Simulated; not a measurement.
# Se4I4As4, PBE: a self-consistent calculation at fixed positions

Program: an electronic-structure code (development build), plane waves with its own PAW datasets. The cell is strained, with displaced atoms. It was generated, and needn't be a real material.

## Input

Lengths are in Å, energies in eV and positions fractional. Keys for the starting density, mixing and convergence are left out.

```yaml
crystal:
  lattice:
    - [8.867988, -0.006088, -0.011017]
    - [-0.002885, 4.214905, 0.006106]
    - [-0.67406, 0.01467, 9.754422]
  atoms:
    - { symbol: Se, position: [0.098492, 0.007666, 0.1641] }
    - { symbol: Se, position: [0.388574, 0.560221, 0.325529] }
    - { symbol: Se, position: [0.885998, 0.928784, 0.815706] }
    - { symbol: Se, position: [0.594362, 0.446606, 0.672258] }
    - { symbol: I, position: [0.275267, 0.511267, 0.907396] }
    - { symbol: I, position: [0.227602, 0.998521, 0.574538] }
    - { symbol: I, position: [0.731488, 0.504711, 0.085696] }
    - { symbol: I, position: [0.771622, 0.01313, 0.395729] }
    - { symbol: As, position: [0.360509, 0.13321, 0.136577] }
    - { symbol: As, position: [0.147218, 0.65105, 0.361401] }
    - { symbol: As, position: [0.641751, 0.893612, 0.867542] }
    - { symbol: As, position: [0.879206, 0.385174, 0.643911] }
kpoints:
  mp_grid: { grid: [2, 4, 2], shift: [0.0, 0.0, 0.5] }
magnetization:
  spin_polarized: false
scf:
  occupations: { method: gaussian, width: 0.0281 }
  lower_state_search: "off"
hamiltonian:
  pseudopotentials: { kind: paw }
  xc: pbe
basis:
  ecutwfc: 420
```

## Result

- Free energy: -71353.3477 eV per cell, -5946.1123 eV per atom (its zero depends on the PAW datasets)
- Energy extrapolated to zero smearing: -71353.3477 eV per cell
- Valence electrons: 192
- k-points at the start of the run: 8
- Spin: not polarised

Electrons near each atom are the smooth valence density's integral over a sphere (radii in Å: Se 1.40, I 1.40, As 1.40). The spheres may overlap, only waves up to 11 Å⁻¹ are summed, and the values aren't ionic charges.

| Atom | Electrons |
|---|---|
| Se 1 | 14.97 |
| Se 2 | 15.08 |
| Se 3 | 15.06 |
| Se 4 | 14.81 |
| I 5 | 15.03 |
| I 6 | 15.06 |
| I 7 | 15.02 |
| I 8 | 15.00 |
| As 9 | 13.76 |
| As 10 | 14.07 |
| As 11 | 13.87 |
| As 12 | 13.66 |

Long-wave Fourier components of the smooth valence density, as its integral over the cell times exp(-iG·r), in electrons:

| h k l | d, Å | Re | Im |
|---|---|---|---|
| 0 0 1 | 9.754 | 0.88 | -1.14 |
| 1 0 0 | 8.846 | 0.45 | -1.42 |
| 1 0 -1 | 6.794 | 22.9 | 3.20 |
| 1 0 1 | 6.335 | -39.1 | 3.29 |
| 0 0 2 | 4.877 | -15.5 | 0.85 |
| 2 0 0 | 4.423 | -44.2 | 2.70 |
| 1 0 -2 | 4.403 | -0.56 | -1.66 |
| 0 1 0 | 4.215 | 1.74 | 6.18 |
| 1 0 2 | 4.149 | -1.93 | -7.19 |
| 2 0 -1 | 4.139 | -0.92 | -4.98 |
| 2 0 1 | 3.926 | -2.65 | 4.34 |
| 0 1 1 | 3.873 | 3.96 | -2.28 |
| 0 1 -1 | 3.865 | -1.40 | 4.88 |
| 1 -1 0 | 3.807 | 19.3 | -2.73 |

This state isn't known to be the ground state.
